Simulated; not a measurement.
# Br8Pa2, PBE: a self-consistent calculation at fixed positions

Program: an electronic-structure code (development build), plane waves with its own PAW datasets. The cell is disordered. It was generated, and needn't be a real material.

## Input

Lengths are in Å, energies in eV and positions fractional. Keys for the starting density, mixing and convergence are left out.

```yaml
crystal:
  lattice:
    - [5.948781, -0.400247, -0.613974]
    - [0.751405, 6.953555, -0.184943]
    - [1.121561, 0.467806, 8.147594]
  atoms:
    - { symbol: Br, position: [0.344287, 0.701985, 0.017857] }
    - { symbol: Br, position: [0.998336, 0.979184, 0.879598] }
    - { symbol: Br, position: [0.60735, 0.432131, 0.754155] }
    - { symbol: Br, position: [0.874129, 0.997131, 0.531256] }
    - { symbol: Br, position: [0.152671, 0.306268, 0.385641] }
    - { symbol: Br, position: [0.902277, 0.683895, 0.208685] }
    - { symbol: Br, position: [0.107946, 0.372419, 0.743208] }
    - { symbol: Br, position: [0.508064, 0.0154, 0.789258] }
    - { symbol: Pa, position: [0.663363, 0.229367, 0.168113] }
    - { symbol: Pa, position: [0.3922, 0.752163, 0.44235] }
kpoints:
  mp_grid: { grid: [3, 3, 3], shift: [0.5, 0.5, 0.0] }
magnetization:
  spin_polarized: false
scf:
  occupations: { method: fermi_dirac }
  lower_state_search: "off"
hamiltonian:
  pseudopotentials: { kind: paw }
  xc: pbe
basis:
  ecutwfc: 420
```

## Result

- Free energy: -49560.1449 eV per cell, -4956.0145 eV per atom (its zero depends on the PAW datasets)
- Energy extrapolated to zero smearing: -49559.6600 eV per cell
- Valence electrons: 82
- k-points at the start of the run: 14
- Spin: not polarised

Electrons near each atom are the smooth valence density's integral over a sphere (radii in Å: Br 1.40, Pa 1.40). The spheres may overlap, only waves up to 11 Å⁻¹ are summed, and the values aren't ionic charges.

| Atom | Electrons |
|---|---|
| Br 1 | 5.94 |
| Br 2 | 5.96 |
| Br 3 | 5.92 |
| Br 4 | 5.99 |
| Br 5 | 5.98 |
| Br 6 | 5.96 |
| Br 7 | 5.92 |
| Br 8 | 5.97 |
| Pa 9 | 9.48 |
| Pa 10 | 9.46 |

Long-wave Fourier components of the smooth valence density, as its integral over the cell times exp(-iG·r), in electrons:

| h k l | d, Å | Re | Im |
|---|---|---|---|
| 0 0 1 | 8.226 | -1.78 | -0.01 |
| 0 1 0 | 6.983 | 3.42 | -0.65 |
| 1 0 0 | 5.986 | -3.54 | 0.47 |
| 0 1 1 | 5.442 | 3.26 | 1.73 |
| 0 1 -1 | 5.213 | -3.98 | -5.47 |
| 1 0 1 | 4.906 | 1.66 | 4.50 |
| 1 0 -1 | 4.777 | -4.14 | 4.87 |
| 1 1 0 | 4.641 | 9.79 | 1.76 |
| 1 -1 0 | 4.454 | -6.00 | 8.89 |
| 1 1 1 | 4.133 | 7.71 | 3.75 |
| 0 0 2 | 4.113 | -5.75 | 4.56 |
| 1 1 -1 | 3.957 | 1.37 | 5.94 |
| 1 -1 -1 | 3.928 | -1.76 | -15.8 |
| 1 -1 1 | 3.905 | -6.16 | -4.28 |

This state isn't known to be the ground state.
